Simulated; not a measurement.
# Li4F8Mg4, a composed functional: a self-consistent calculation at fixed positions

Program: an electronic-structure code (development build), plane waves with its own PAW datasets. The cell is a known structure type with other elements put in, at an estimated volume. It was generated, and needn't be a real material.

## Input

Lengths are in Å, energies in eV and positions fractional. Keys for the starting density, mixing and convergence are left out.

```yaml
crystal:
  lattice:
    - [5.069881, 0.0, 0.0]
    - [2.534941, -4.852477, 0.0]
    - [0.585028, 0.0, -6.810129]
  atoms:
    - { symbol: Li, position: [0.406, 0.618, 0.649] }
    - { symbol: Li, position: [0.976, 0.618, 0.851] }
    - { symbol: Li, position: [0.594, 0.382, 0.351] }
    - { symbol: Li, position: [0.024, 0.382, 0.149] }
    - { symbol: F, position: [0.682, 0.636, 0.75] }
    - { symbol: F, position: [0.318, 0.364, 0.25] }
    - { symbol: Mg, position: [0.6754, 0.179, 0.9287] }
    - { symbol: Mg, position: [0.1456, 0.179, 0.5713] }
    - { symbol: Mg, position: [0.3246, 0.821, 0.0713] }
    - { symbol: Mg, position: [0.8544, 0.821, 0.4287] }
    - { symbol: F, position: [0.116, 0.768, 0.75] }
    - { symbol: F, position: [0.884, 0.232, 0.25] }
    - { symbol: F, position: [0.581, 0.276, 0.584] }
    - { symbol: F, position: [0.143, 0.276, 0.916] }
    - { symbol: F, position: [0.419, 0.724, 0.416] }
    - { symbol: F, position: [0.857, 0.724, 0.084] }
kpoints:
  mp_grid: { grid: [4, 4, 3], shift: [0.0, 0.0, 0.0] }
magnetization:
  spin_polarized: false
scf:
  occupations: { method: tetrahedron }
  lower_state_search: "off"
hamiltonian:
  pseudopotentials: { kind: paw }
  xc: { exchange: { pbe: 0.76, rpbe: 0.24 }, correlation: vwn5 }
basis:
  ecutwfc: 420
```

## Result

- Free energy: -15132.6090 eV per cell, -945.7881 eV per atom (its zero depends on the PAW datasets)
- Valence electrons: 108
- k-points at the start of the run: 17
- Spin: not polarised

Electrons near each atom are the smooth valence density's integral over a sphere (radii in Å: Li 1.40, F 0.96, Mg 1.40). The spheres may overlap, only waves up to 11 Å⁻¹ are summed, and the values aren't ionic charges.

| Atom | Electrons |
|---|---|
| Li 1 | 8.21 |
| Li 2 | 8.21 |
| Li 3 | 8.21 |
| Li 4 | 8.21 |
| F 5 | 6.79 |
| F 6 | 6.79 |
| Mg 7 | 8.76 |
| Mg 8 | 8.76 |
| Mg 9 | 8.76 |
| Mg 10 | 8.76 |
| F 11 | 6.90 |
| F 12 | 6.90 |
| F 13 | 6.79 |
| F 14 | 6.79 |
| F 15 | 6.79 |
| F 16 | 6.79 |

Long-wave Fourier components of the smooth valence density, as its integral over the cell times exp(-iG·r), in electrons:

| h k l | d, Å | Re | Im |
|---|---|---|---|
| 0 1 0 | 4.853 | -4.08 | 0.00 |
| 1 0 0 | 4.481 | 4.33 | 0.00 |
| 1 1 0 | 4.481 | 4.33 | 0.00 |
| 0 1 1 | 3.952 | -1.90 | 0.00 |
| 0 1 -1 | 3.952 | 1.90 | 0.00 |
| 1 0 1 | 3.881 | 4.94 | 0.00 |
| 1 1 1 | 3.881 | -4.94 | 0.00 |
| 1 0 -1 | 3.619 | 5.82 | 0.00 |
| 1 1 -1 | 3.619 | -5.82 | 0.00 |
| 0 0 2 | 3.405 | 4.41 | 0.00 |
| 1 0 2 | 2.816 | -12.4 | 0.00 |
| 1 1 2 | 2.816 | -12.4 | 0.00 |
| 0 1 2 | 2.787 | 13.0 | 0.00 |
| 0 1 -2 | 2.787 | 13.0 | 0.00 |

This state isn't known to be the ground state.
